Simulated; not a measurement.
# Co4Si2O8, a composed functional: a self-consistent calculation at fixed positions

Program: an electronic-structure code (development build), plane waves with its own PAW datasets. The cell is a known structure type with other elements put in, at an estimated volume. It was generated, and needn't be a real material.

## Input

Lengths are in Å, energies in eV and positions fractional. Keys for the starting density, mixing and convergence are left out.

```yaml
crystal:
  lattice:
    - [0.0, 4.07660877, 4.07660877]
    - [4.07660877, 0.0, 4.07660877]
    - [4.07660877, 4.07660877, 0.0]
  atoms:
    - { symbol: Co, position: [0.625, 0.625, 0.625] }
    - { symbol: Co, position: [0.125, 0.625, 0.625] }
    - { symbol: Co, position: [0.625, 0.625, 0.125] }
    - { symbol: Co, position: [0.625, 0.125, 0.625] }
    - { symbol: Si, position: [0.0, 0.0, 0.0] }
    - { symbol: Si, position: [0.25, 0.25, 0.25] }
    - { symbol: O, position: [0.3678, 0.3678, 0.3678] }
    - { symbol: O, position: [0.3534, 0.8822, 0.8822] }
    - { symbol: O, position: [0.3678, 0.3678, 0.8966] }
    - { symbol: O, position: [0.8822, 0.3534, 0.8822] }
    - { symbol: O, position: [0.8966, 0.3678, 0.3678] }
    - { symbol: O, position: [0.8822, 0.8822, 0.8822] }
    - { symbol: O, position: [0.3678, 0.8966, 0.3678] }
    - { symbol: O, position: [0.8822, 0.8822, 0.3534] }
kpoints:
  mp_grid: { grid: [4, 4, 4], shift: [0.0, 0.0, 0.0] }
magnetization:
  spin_polarized: false
scf:
  occupations: { method: fermi_dirac, width: 0.0699 }
  lower_state_search: "off"
hamiltonian:
  pseudopotentials: { kind: paw }
  xc: { exchange: { slater: 0.51, rpw86: 0.49 }, correlation: pbe }
basis:
  ecutwfc: 420
```

## Result

- Free energy: -26086.5895 eV per cell, -1863.3278 eV per atom (its zero depends on the PAW datasets)
- Energy extrapolated to zero smearing: -26086.4239 eV per cell
- Valence electrons: 124
- k-points at the start of the run: 8
- Spin: not polarised

Electrons near each atom are the smooth valence density's integral over a sphere (radii in Å: Co 1.39, Si 1.40, O 0.95). The spheres may overlap, only waves up to 11 Å⁻¹ are summed, and the values aren't ionic charges.

| Atom | Electrons |
|---|---|
| Co 1 | 16.63 |
| Co 2 | 16.63 |
| Co 3 | 16.63 |
| Co 4 | 16.63 |
| Si 5 | 6.63 |
| Si 6 | 6.63 |
| O 7 | 5.76 |
| O 8 | 5.76 |
| O 9 | 5.76 |
| O 10 | 5.76 |
| O 11 | 5.76 |
| O 12 | 5.76 |
| O 13 | 5.76 |
| O 14 | 5.76 |

Long-wave Fourier components of the smooth valence density, as its integral over the cell times exp(-iG·r), in electrons:

| h k l | d, Å | Re | Im |
|---|---|---|---|
| 0 0 1 | 4.707 | -16.6 | 16.6 |
| 0 1 0 | 4.707 | -16.6 | 16.6 |
| 1 0 0 | 4.707 | -16.6 | 16.6 |
| 1 1 1 | 4.707 | -16.6 | -16.6 |
| 0 1 -1 | 2.883 | 1.89 | 0.00 |
| 1 0 -1 | 2.883 | 1.89 | 0.00 |
| 1 1 2 | 2.883 | 1.89 | 0.00 |
| 1 2 1 | 2.883 | 1.89 | 0.00 |
| 1 -1 0 | 2.883 | 1.89 | 0.00 |
| 2 1 1 | 2.883 | 1.89 | 0.00 |
| 0 1 2 | 2.458 | 16.8 | 16.8 |
| 0 2 1 | 2.458 | 16.8 | 16.8 |
| 1 0 2 | 2.458 | 16.8 | 16.8 |
| 1 1 -1 | 2.458 | 16.8 | -16.8 |

This state isn't known to be the ground state.
